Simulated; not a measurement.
# Hf2Si2Se2, a composed functional: a self-consistent calculation at fixed positions

Program: an electronic-structure code (development build), plane waves with its own PAW datasets. The cell is disordered. It was generated, and needn't be a real material.

## Input

Lengths are in Å, energies in eV and positions fractional. Keys for the starting density, mixing and convergence are left out.

```yaml
crystal:
  lattice:
    - [5.048124, -0.285693, -0.076667]
    - [0.939125, 4.253293, -0.109068]
    - [0.445909, 0.075634, 5.168747]
  atoms:
    - { symbol: Hf, position: [0.473939, 0.333186, 0.319322] }
    - { symbol: Hf, position: [0.627206, 0.85672, 0.787785] }
    - { symbol: Si, position: [0.971217, 0.049072, 0.125163] }
    - { symbol: Si, position: [0.951426, 0.391041, 0.513509] }
    - { symbol: Se, position: [0.267788, 0.415139, 0.8343] }
    - { symbol: Se, position: [0.14696, 0.855642, 0.545578] }
kpoints:
  mp_grid: { grid: [4, 4, 4], shift: [0.5, 0.0, 0.5] }
magnetization:
  spin_polarized: false
scf:
  occupations: { method: gaussian, width: 0.2287 }
  lower_state_search: "off"
hamiltonian:
  pseudopotentials: { kind: paw }
  xc: { exchange: rpbe, correlation: lyp }
basis:
  ecutwfc: 420
```

## Result

- Free energy: -43670.2697 eV per cell, -7278.3783 eV per atom (its zero depends on the PAW datasets)
- Energy extrapolated to zero smearing: -43670.2240 eV per cell
- Valence electrons: 92
- k-points at the start of the run: 32
- Spin: not polarised

Electrons near each atom are the smooth valence density's integral over a sphere (radii in Å: Hf 1.40, Si 1.40, Se 1.40). The spheres may overlap, only waves up to 11 Å⁻¹ are summed, and the values aren't ionic charges.

| Atom | Electrons |
|---|---|
| Hf 1 | 24.01 |
| Hf 2 | 23.96 |
| Si 3 | 3.35 |
| Si 4 | 3.83 |
| Se 5 | 15.43 |
| Se 6 | 15.55 |

Long-wave Fourier components of the smooth valence density, as its integral over the cell times exp(-iG·r), in electrons:

| h k l | d, Å | Re | Im |
|---|---|---|---|
| 0 0 1 | 5.176 | -11.2 | 15.6 |
| 1 0 0 | 4.979 | -25.4 | -10.9 |
| 0 1 0 | 4.301 | -0.25 | -0.23 |
| 1 0 1 | 3.720 | -6.33 | 11.6 |
| 1 1 0 | 3.548 | -4.59 | 25.3 |
| 1 0 -1 | 3.470 | -0.14 | 3.32 |
| 0 1 -1 | 3.313 | 23.1 | -12.8 |
| 0 1 1 | 3.302 | -29.4 | 11.0 |
| 1 -1 0 | 3.024 | 16.9 | 2.95 |
| 1 1 1 | 2.992 | -10.0 | -25.0 |
| 1 1 -1 | 2.865 | -25.1 | 21.9 |
| 1 -1 1 | 2.663 | -27.5 | 19.1 |
| 0 0 2 | 2.588 | -19.7 | 21.5 |
| 1 -1 -1 | 2.562 | 32.1 | 24.6 |

This state isn't known to be the ground state.
